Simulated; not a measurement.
# Cd8F4, r2SCAN: a self-consistent calculation at fixed positions

Program: an electronic-structure code (development build), plane waves with its own PAW datasets. The cell is a known structure type with other elements put in, then strained and with its atoms displaced. It was generated, and needn't be a real material.

## Input

Lengths are in Å, energies in eV and positions fractional. Keys for the starting density, mixing and convergence are left out.

```yaml
crystal:
  lattice:
    - [-4.617604, -0.003682, 3.890544]
    - [4.61729, -0.001762, 3.890172]
    - [0.001013, 5.638296, 3.886419]
  atoms:
    - { symbol: Cd, position: [0.735178, 0.981393, 0.535413] }
    - { symbol: Cd, position: [0.01878, 0.258982, 0.969991] }
    - { symbol: Cd, position: [0.262547, 0.006764, 0.484163] }
    - { symbol: Cd, position: [0.986624, 0.734123, 0.031636] }
    - { symbol: F, position: [0.506754, 0.500685, 0.005731] }
    - { symbol: F, position: [0.996907, 0.492734, 0.50195] }
    - { symbol: F, position: [0.496469, 0.50047, 0.499485] }
    - { symbol: F, position: [0.495789, 0.005679, 0.995992] }
    - { symbol: Cd, position: [0.66805, 0.327333, 0.258062] }
    - { symbol: Cd, position: [0.07177, 0.920063, 0.249224] }
    - { symbol: Cd, position: [0.321181, 0.666302, 0.756987] }
    - { symbol: Cd, position: [0.924703, 0.07858, 0.756494] }
kpoints:
  mp_grid: { grid: [4, 4, 3], shift: [0.0, 0.0, 0.0] }
magnetization:
  spin_polarized: false
scf:
  occupations: { method: methfessel_paxton, width: 0.0223 }
  lower_state_search: "off"
hamiltonian:
  pseudopotentials: { kind: paw }
  xc: r2scan
total_charge: -1
basis:
  ecutwfc: 500
```

## Result

- Free energy: -69359.6170 eV per cell, -5779.9681 eV per atom (its zero depends on the PAW datasets)
- Energy extrapolated to zero smearing: -69359.6170 eV per cell
- Valence electrons: 189
- k-points at the start of the run: 26
- Spin: not polarised

Electrons near each atom are the smooth valence density's integral over a sphere (radii in Å: Cd 1.40, F 0.96). The spheres may overlap, only waves up to 11 Å⁻¹ are summed, and the values aren't ionic charges.

| Atom | Electrons |
|---|---|
| Cd 1 | 19.34 |
| Cd 2 | 19.45 |
| Cd 3 | 19.36 |
| Cd 4 | 19.43 |
| F 5 | 6.68 |
| F 6 | 6.69 |
| F 7 | 6.69 |
| F 8 | 6.68 |
| Cd 9 | 19.29 |
| Cd 10 | 19.35 |
| Cd 11 | 19.36 |
| Cd 12 | 19.40 |

Long-wave Fourier components of the smooth valence density, as its integral over the cell times exp(-iG·r), in electrons:

| h k l | d, Å | Re | Im |
|---|---|---|---|
| 0 0 1 | 5.641 | 0.55 | 1.93 |
| 1 0 0 | 5.266 | 33.2 | -0.71 |
| 0 1 0 | 5.265 | 32.2 | 0.53 |
| 0 1 1 | 5.261 | -30.3 | 1.90 |
| 1 0 1 | 5.260 | 34.7 | -0.64 |
| 1 -1 0 | 4.617 | 1.31 | -0.46 |
| 1 1 1 | 3.890 | 1.53 | -0.43 |
| 1 -1 -1 | 3.574 | 60.7 | 1.62 |
| 1 -1 1 | 3.572 | -58.1 | 0.38 |
| 1 1 0 | 3.205 | 46.3 | 1.24 |
| 1 1 2 | 3.200 | -45.7 | 0.35 |
| 1 0 -1 | 3.181 | 10.5 | -1.53 |
| 0 1 -1 | 3.180 | -11.4 | -1.74 |
| 0 1 2 | 3.178 | 13.9 | -2.11 |

This state isn't known to be the ground state.
